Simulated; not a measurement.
# KRh2P2, PBE with spin-orbit coupling: a self-consistent calculation at fixed positions

Program: an electronic-structure code (development build), plane waves with its own PAW datasets. The cell is strained, with displaced atoms. It was generated, and needn't be a real material.

## Input

Lengths are in Å, energies in eV and positions fractional. Keys for the starting density, mixing and convergence are left out.

```yaml
crystal:
  lattice:
    - [0.011841, 3.940597, 0.048834]
    - [3.905761, 0.011841, -0.019488]
    - [1.99138, 1.894582, -6.376034]
  atoms:
    - { symbol: K, position: [0.954964, 0.951967, 0.994608] }
    - { symbol: Rh, position: [0.800909, 0.285481, 0.482593] }
    - { symbol: Rh, position: [0.263481, 0.714167, 0.517348] }
    - { symbol: P, position: [0.307988, 0.366023, 0.287233] }
    - { symbol: P, position: [0.739473, 0.676153, 0.690491] }
kpoints:
  mp_grid: { grid: [5, 5, 3], shift: [0.5, 0.0, 0.5] }
magnetization:
  noncollinear: true
  spin_orbit: true
scf:
  occupations: { method: fermi_dirac, width: 0.0131 }
hamiltonian:
  pseudopotentials: { kind: paw_fr }
  xc: pbe
basis:
  ecutwfc: 420
```

## Result

- Free energy: -15860.9355 eV per cell, -3172.1871 eV per atom (its zero depends on the PAW datasets)
- Energy extrapolated to zero smearing: -15860.9349 eV per cell
- Valence electrons: 53
- k-points at the start of the run: 38
- Spin: spinor wavefunctions, with every site's spin moment under 0.01 μB

Electrons near each atom are the smooth valence density's integral over a sphere (radii in Å: K 1.40, Rh 1.40, P 1.39). The spheres may overlap, only waves up to 11 Å⁻¹ are summed, and the values aren't ionic charges.

| Atom | Electrons |
|---|---|
| K 1 | 7.89 |
| Rh 2 | 16.75 |
| Rh 3 | 16.70 |
| P 4 | 5.07 |
| P 5 | 5.22 |

Long-wave Fourier components of the smooth valence density, as its integral over the cell times exp(-iG·r), in electrons:

| h k l | d, Å | Re | Im |
|---|---|---|---|
| 0 0 1 | 6.389 | -25.0 | 0.09 |
| 1 0 0 | 3.792 | 7.63 | 1.27 |
| 0 1 1 | 3.746 | 5.26 | 2.19 |
| 1 0 1 | 3.738 | 0.94 | 2.30 |
| 0 1 0 | 3.724 | -2.78 | 2.17 |
| 0 0 2 | 3.195 | 23.8 | -0.10 |
| 1 0 -1 | 2.929 | 3.25 | 1.47 |
| 0 1 2 | 2.893 | 7.39 | 1.78 |
| 0 1 -1 | 2.864 | 14.3 | 0.69 |
| 1 0 2 | 2.857 | 4.77 | 2.02 |
| 1 1 1 | 2.782 | -12.6 | 6.04 |
| 1 -1 0 | 2.765 | -12.0 | 3.89 |
| 1 -1 -1 | 2.561 | 20.9 | -3.85 |
| 1 1 0 | 2.561 | 19.1 | -0.66 |

This state isn't known to be the ground state.
